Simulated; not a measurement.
# K4Ag2S8Nb2, PBEsol: a self-consistent calculation at fixed positions

Program: an electronic-structure code (development build), plane waves with its own PAW datasets. The cell is a slab in vacuum. It was generated, and needn't be a real material.

## Input

Lengths are in Å, energies in eV and positions fractional. Keys for the starting density, mixing and convergence are left out.

```yaml
crystal:
  lattice:
    - [10.922212, 0.0, 0.0]
    - [3.023173, 11.818438, 0.0]
    - [0.0, 0.0, 17.0302593]
  atoms:
    - { symbol: K, position: [0.324437, 0.123184, 0.4350022] }
    - { symbol: K, position: [0.463306, 0.425995, 0.52146304] }
    - { symbol: K, position: [0.083743, 0.929914, 0.56562763] }
    - { symbol: K, position: [0.929808, 0.629144, 0.48763739] }
    - { symbol: Ag, position: [0.596536, 0.80307, 0.58108228] }
    - { symbol: Ag, position: [0.800465, 0.260543, 0.41891772] }
    - { symbol: S, position: [0.032996, 0.146748, 0.43222805] }
    - { symbol: S, position: [0.626581, 0.151766, 0.4393484] }
    - { symbol: S, position: [0.805412, 0.411096, 0.53392682] }
    - { symbol: S, position: [0.15009, 0.397692, 0.5021676] }
    - { symbol: S, position: [0.394393, 0.918521, 0.5659434] }
    - { symbol: S, position: [0.768481, 0.913022, 0.56087594] }
    - { symbol: S, position: [0.599075, 0.648515, 0.47192793] }
    - { symbol: S, position: [0.261567, 0.658555, 0.50309965] }
    - { symbol: Nb, position: [0.402662, 0.777093, 0.47607857] }
    - { symbol: Nb, position: [0.002039, 0.273906, 0.52589643] }
kpoints:
  mp_grid: { grid: [2, 2, 1], shift: [0.5, 0.0, 0.0] }
magnetization:
  spin_polarized: false
scf:
  occupations: { method: fermi_dirac }
hamiltonian:
  pseudopotentials: { kind: paw }
  xc: pbesol
basis:
  ecutwfc: 420
```

## Result

- Free energy: -37181.5351 eV per cell, -2323.8459 eV per atom (its zero depends on the PAW datasets)
- Energy extrapolated to zero smearing: -37181.2848 eV per cell
- Valence electrons: 148
- k-points at the start of the run: 2
- Spin: not polarised

Electrons near each atom are the smooth valence density's integral over a sphere (radii in Å: K 1.40, Ag 1.40, S 1.32, Nb 1.40). The spheres may overlap, only waves up to 11 Å⁻¹ are summed, and the values aren't ionic charges.

| Atom | Electrons |
|---|---|
| K 1 | 7.80 |
| K 2 | 7.78 |
| K 3 | 7.79 |
| K 4 | 7.78 |
| Ag 5 | 18.07 |
| Ag 6 | 17.94 |
| S 7 | 5.42 |
| S 8 | 4.98 |
| S 9 | 5.21 |
| S 10 | 5.15 |
| S 11 | 5.42 |
| S 12 | 4.98 |
| S 13 | 5.26 |
| S 14 | 5.20 |
| Nb 15 | 11.36 |
| Nb 16 | 11.35 |

Long-wave Fourier components of the smooth valence density, as its integral over the cell times exp(-iG·r), in electrons:

| h k l | d, Å | Re | Im |
|---|---|---|---|
| 0 0 1 | 17.030 | -136 | 1.04 |
| 0 1 0 | 11.818 | 6.16 | -1.55 |
| 1 0 0 | 10.582 | -6.38 | 14.5 |
| 0 1 1 | 9.710 | -24.0 | 4.52 |
| 0 1 -1 | 9.710 | 17.5 | -2.73 |
| 1 1 0 | 9.081 | 3.98 | -40.8 |
| 1 0 1 | 8.988 | 6.83 | -16.4 |
| 1 0 -1 | 8.988 | 3.65 | -6.27 |
| 0 0 2 | 8.515 | 105 | -1.89 |
| 1 1 1 | 8.013 | -2.36 | 25.6 |
| 1 1 -1 | 8.013 | -4.81 | 48.6 |
| 1 -1 0 | 7.062 | -16.5 | 30.6 |
| 0 1 2 | 6.909 | 29.9 | -5.06 |
| 0 1 -2 | 6.909 | -38.3 | 6.68 |

This state isn't known to be the ground state.
